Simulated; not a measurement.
# Zr4S6TiLi, r2SCAN: a self-consistent calculation at fixed positions

Program: an electronic-structure code (development build), plane waves with its own PAW datasets. The cell is a stack of two films. It was generated, and needn't be a real material.

## Input

Lengths are in Å, energies in eV and positions fractional. Keys for the starting density, mixing and convergence are left out.

```yaml
crystal:
  lattice:
    - [3.521688, 0.004197, 0.029028]
    - [-0.007244, -6.112703, 0.022081]
    - [0.091777, -0.04045, 11.172476]
  atoms:
    - { symbol: Zr, position: [0.484473, 0.253607, 0.091359] }
    - { symbol: Zr, position: [0.418311, 0.20272, 0.425973] }
    - { symbol: Zr, position: [0.921589, 0.851013, 0.254041] }
    - { symbol: Zr, position: [0.896725, 0.858459, 0.612708] }
    - { symbol: S, position: [0.432223, 0.72696, 0.072605] }
    - { symbol: S, position: [0.479923, 0.706544, 0.420196] }
    - { symbol: S, position: [0.924889, 0.358183, 0.266992] }
    - { symbol: S, position: [0.931068, 0.32323, 0.615353] }
    - { symbol: Ti, position: [0.410198, 0.893942, 0.853908] }
    - { symbol: S, position: [0.97078, 0.137567, 0.76271] }
    - { symbol: S, position: [0.975899, 0.659067, 0.938161] }
    - { symbol: Li, position: [0.45261, 0.392888, 0.857005] }
kpoints:
  mp_grid: { grid: [5, 3, 2], shift: [0.5, 0.5, 0.5] }
magnetization:
  spin_polarized: false
scf:
  occupations: { method: methfessel_paxton, width: 0.2484 }
  lower_state_search: "off"
hamiltonian:
  pseudopotentials: { kind: paw }
  xc: r2scan
basis:
  ecutwfc: 500
```

## Result

- Free energy: -24932.6300 eV per cell, -2077.7192 eV per atom (its zero depends on the PAW datasets)
- Energy extrapolated to zero smearing: -24932.6331 eV per cell
- Valence electrons: 99
- k-points at the start of the run: 15
- Spin: not polarised

Electrons near each atom are the smooth valence density's integral over a sphere (radii in Å: Zr 1.40, S 1.32, Ti 1.40, Li 1.40). The spheres may overlap, only waves up to 11 Å⁻¹ are summed, and the values aren't ionic charges.

| Atom | Electrons |
|---|---|
| Zr 1 | 9.81 |
| Zr 2 | 9.86 |
| Zr 3 | 9.86 |
| Zr 4 | 9.91 |
| S 5 | 5.50 |
| S 6 | 5.37 |
| S 7 | 5.44 |
| S 8 | 5.54 |
| Ti 9 | 10.96 |
| S 10 | 5.81 |
| S 11 | 5.57 |
| Li 12 | 2.80 |

Long-wave Fourier components of the smooth valence density, as its integral over the cell times exp(-iG·r), in electrons:

| h k l | d, Å | Re | Im |
|---|---|---|---|
| 0 0 1 | 11.171 | 0.26 | -3.08 |
| 0 1 0 | 6.113 | 14.2 | 3.03 |
| 0 0 2 | 5.586 | -1.65 | 2.99 |
| 0 1 1 | 5.379 | -7.97 | 10.7 |
| 0 1 -1 | 5.346 | 1.36 | -2.09 |
| 0 1 2 | 4.138 | -10.8 | -0.22 |
| 0 1 -2 | 4.109 | -2.57 | -4.25 |
| 0 0 3 | 3.724 | -3.62 | 2.28 |
| 1 0 0 | 3.521 | -4.14 | 0.51 |
| 1 0 1 | 3.374 | -7.01 | -2.19 |
| 1 0 -1 | 3.343 | -10.4 | -7.95 |
| 0 1 3 | 3.190 | -21.1 | 3.52 |
| 0 1 -3 | 3.170 | 12.3 | -0.74 |
| 0 2 0 | 3.056 | -20.3 | 14.9 |

This state isn't known to be the ground state.
